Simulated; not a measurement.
# Ti2Ru2, r2SCAN: a self-consistent calculation at fixed positions

Program: an electronic-structure code (development build), plane waves with its own PAW datasets. The cell is strained, with displaced atoms. It was generated, and needn't be a real material.

## Input

Lengths are in Å, energies in eV and positions fractional. Keys for the starting density, mixing and convergence are left out.

```yaml
crystal:
  lattice:
    - [3.024416, 0.011383, -3.077971]
    - [0.008077, 3.073807, -0.003305]
    - [2.958886, 0.004772, 3.012441]
  atoms:
    - { symbol: Ti, position: [0.008282, 0.499956, 0.505392] }
    - { symbol: Ti, position: [0.533303, 0.500757, 0.012923] }
    - { symbol: Ru, position: [0.999921, 0.994302, 0.004439] }
    - { symbol: Ru, position: [0.503812, 0.989355, 0.504133] }
kpoints:
  mp_grid: { grid: [4, 6, 4], shift: [0.5, 0.0, 0.0] }
magnetization:
  spin_polarized: false
scf:
  occupations: { method: cold, width: 0.036 }
  lower_state_search: "off"
hamiltonian:
  pseudopotentials: { kind: paw }
  xc: r2scan
basis:
  ecutwfc: 500
```

## Result

- Free energy: -16793.3433 eV per cell, -4198.3358 eV per atom (its zero depends on the PAW datasets)
- Energy extrapolated to zero smearing: -16793.3431 eV per cell
- Valence electrons: 56
- k-points at the start of the run: 48
- Spin: not polarised

Electrons near each atom are the smooth valence density's integral over a sphere (radii in Å: Ti 1.40, Ru 1.40). The spheres may overlap, only waves up to 11 Å⁻¹ are summed, and the values aren't ionic charges.

| Atom | Electrons |
|---|---|
| Ti 1 | 11.30 |
| Ti 2 | 11.33 |
| Ru 3 | 15.45 |
| Ru 4 | 15.42 |

Long-wave Fourier components of the smooth valence density, as the integral over the cell of the density times exp(-iG·r), in electrons:

| h k l | d, Å | Re | Im |
|---|---|---|---|
| 1 0 0 | 4.314 | 0.19 | 1.75 |
| 0 0 1 | 4.222 | -0.03 | -0.46 |
| 0 1 0 | 3.074 | 4.94 | 1.06 |
| 1 0 -1 | 3.045 | 4.94 | 1.39 |
| 1 0 1 | 2.991 | 5.08 | 1.98 |
| 1 1 0 | 2.510 | -0.13 | -1.05 |
| 1 -1 0 | 2.497 | -0.09 | -0.48 |
| 0 1 1 | 2.488 | 0.03 | 0.06 |
| 0 1 -1 | 2.482 | 0.03 | -0.49 |
| 1 1 -1 | 2.165 | 23.4 | 0.08 |
| 1 -1 -1 | 2.161 | 23.4 | -1.21 |
| 2 0 0 | 2.157 | 22.9 | -2.97 |
| 1 1 1 | 2.149 | 23.0 | -1.79 |
| 1 -1 1 | 2.138 | 22.8 | -3.05 |

This state isn't known to be the ground state.
